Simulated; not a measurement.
# Te2Zr6Co, r2SCAN: a self-consistent calculation at fixed positions

Program: an electronic-structure code (development build), plane waves with its own PAW datasets. The cell is a known structure type with other elements put in, at an estimated volume. It was generated, and needn't be a real material.

## Input

Lengths are in Å, energies in eV and positions fractional. Keys for the starting density, mixing and convergence are left out.

```yaml
crystal:
  lattice:
    - [7.720077, 0.0, 0.0]
    - [-3.860039, 6.685787, 0.0]
    - [0.0, 0.0, 3.6115]
  atoms:
    - { symbol: Te, position: [0.3333, 0.6667, 0.5] }
    - { symbol: Te, position: [0.6667, 0.3333, 0.5] }
    - { symbol: Zr, position: [0.5961, 0.0, 0.0] }
    - { symbol: Zr, position: [0.4039, 0.4039, 0.0] }
    - { symbol: Zr, position: [0.0, 0.5961, 0.0] }
    - { symbol: Zr, position: [0.2428, 0.0, 0.5] }
    - { symbol: Zr, position: [0.7572, 0.7572, 0.5] }
    - { symbol: Zr, position: [0.0, 0.2428, 0.5] }
    - { symbol: Co, position: [0.0, 0.0, 0.0] }
kpoints:
  mp_grid: { grid: [3, 3, 5], shift: [0.0, 0.0, 0.5] }
magnetization:
  spin_polarized: false
scf:
  occupations: { method: fermi_dirac }
  lower_state_search: "off"
hamiltonian:
  pseudopotentials: { kind: paw }
  xc: r2scan
basis:
  ecutwfc: 500
```

## Result

- Free energy: -44296.9471 eV per cell, -4921.8830 eV per atom (its zero depends on the PAW datasets)
- Energy extrapolated to zero smearing: -44296.8397 eV per cell
- Valence electrons: 121
- k-points at the start of the run: 12
- Spin: not polarised

Electrons near each atom are the smooth valence density's integral over a sphere (radii in Å: Te 1.40, Zr 1.40, Co 1.39). The spheres may overlap, only waves up to 11 Å⁻¹ are summed, and the values aren't ionic charges.

| Atom | Electrons |
|---|---|
| Te 1 | 14.43 |
| Te 2 | 14.43 |
| Zr 3 | 10.03 |
| Zr 4 | 10.03 |
| Zr 5 | 10.03 |
| Zr 6 | 10.11 |
| Zr 7 | 10.11 |
| Zr 8 | 10.11 |
| Co 9 | 17.01 |

Long-wave Fourier components of the smooth valence density, as its integral over the cell times exp(-iG·r), in electrons:

| h k l | d, Å | Re | Im |
|---|---|---|---|
| 0 1 0 | 6.686 | 6.50 | 0.00 |
| 1 0 0 | 6.686 | 6.50 | 0.00 |
| 1 -1 0 | 6.686 | 6.49 | 0.00 |
| 1 1 0 | 3.860 | 19.9 | 1.22 |
| 1 -2 0 | 3.860 | 19.9 | 1.22 |
| 2 -1 0 | 3.860 | 19.9 | -1.22 |
| 0 0 1 | 3.611 | -7.71 | 0.00 |
| 0 2 0 | 3.343 | 7.78 | 0.00 |
| 2 0 0 | 3.343 | 7.78 | 0.00 |
| 2 -2 0 | 3.343 | 7.81 | 0.00 |
| 0 1 1 | 3.178 | 11.9 | 0.00 |
| 0 1 -1 | 3.178 | 11.9 | 0.00 |
| 1 0 1 | 3.178 | 11.9 | 0.00 |
| 1 0 -1 | 3.178 | 11.9 | 0.00 |

This state isn't known to be the ground state.
